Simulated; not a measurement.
# HB2, r2SCAN: a self-consistent calculation at fixed positions

Program: an electronic-structure code (development build), plane waves with its own PAW datasets. The cell is a known structure type with other elements put in, at an estimated volume. It was generated, and needn't be a real material.

## Input

Lengths are in Å, energies in eV and positions fractional. Keys for the starting density, mixing and convergence are left out.

```yaml
crystal:
  lattice:
    - [2.686578, 0.0, 0.0]
    - [-1.343289, 2.326648, 0.0]
    - [0.0, 0.0, 2.713266]
  atoms:
    - { symbol: H, position: [0.0, 0.0, 0.0] }
    - { symbol: B, position: [0.3333, 0.6667, 0.5] }
    - { symbol: B, position: [0.6666, 0.3333, 0.5] }
kpoints:
  mp_grid: { grid: [8, 8, 7], shift: [0.0, 0.0, 0.0] }
magnetization:
  spin_polarized: false
scf:
  occupations: { method: gaussian, width: 0.0196 }
  lower_state_search: "off"
hamiltonian:
  pseudopotentials: { kind: paw }
  xc: r2scan
basis:
  ecutwfc: 500
```

## Result

- Free energy: -324.7820 eV per cell, -108.2607 eV per atom (its zero depends on the PAW datasets)
- Energy extrapolated to zero smearing: -324.7819 eV per cell
- Valence electrons: 7
- k-points at the start of the run: 84
- Spin: not polarised

Electrons near each atom are the smooth valence density's integral over a sphere (radii in Å: H 0.66, B 1.15). The spheres may overlap, only waves up to 11 Å⁻¹ are summed, and the values aren't ionic charges.

| Atom | Electrons |
|---|---|
| H 1 | 0.48 |
| B 2 | 3.69 |
| B 3 | 3.69 |

Long-wave Fourier components of the smooth valence density, as its integral over the cell times exp(-iG·r), in electrons:

| h k l | d, Å | Re | Im |
|---|---|---|---|
| 0 0 1 | 2.713 | -2.10 | 0.00 |
| 0 1 0 | 2.327 | -0.40 | 0.00 |
| 1 0 0 | 2.327 | -0.41 | 0.00 |
| 1 -1 0 | 2.327 | -0.41 | 0.00 |
| 0 1 1 | 1.766 | 0.61 | 0.00 |
| 0 1 -1 | 1.766 | 0.61 | 0.00 |
| 1 0 1 | 1.766 | 0.61 | 0.00 |
| 1 0 -1 | 1.766 | 0.61 | 0.00 |
| 1 -1 1 | 1.766 | 0.61 | 0.00 |
| 1 -1 -1 | 1.766 | 0.61 | 0.00 |
| 0 0 2 | 1.357 | 0.50 | 0.00 |
| 1 1 0 | 1.343 | -0.12 | 0.00 |
| 1 -2 0 | 1.343 | -0.12 | 0.00 |
| 2 -1 0 | 1.343 | -0.11 | 0.00 |

This state isn't known to be the ground state.
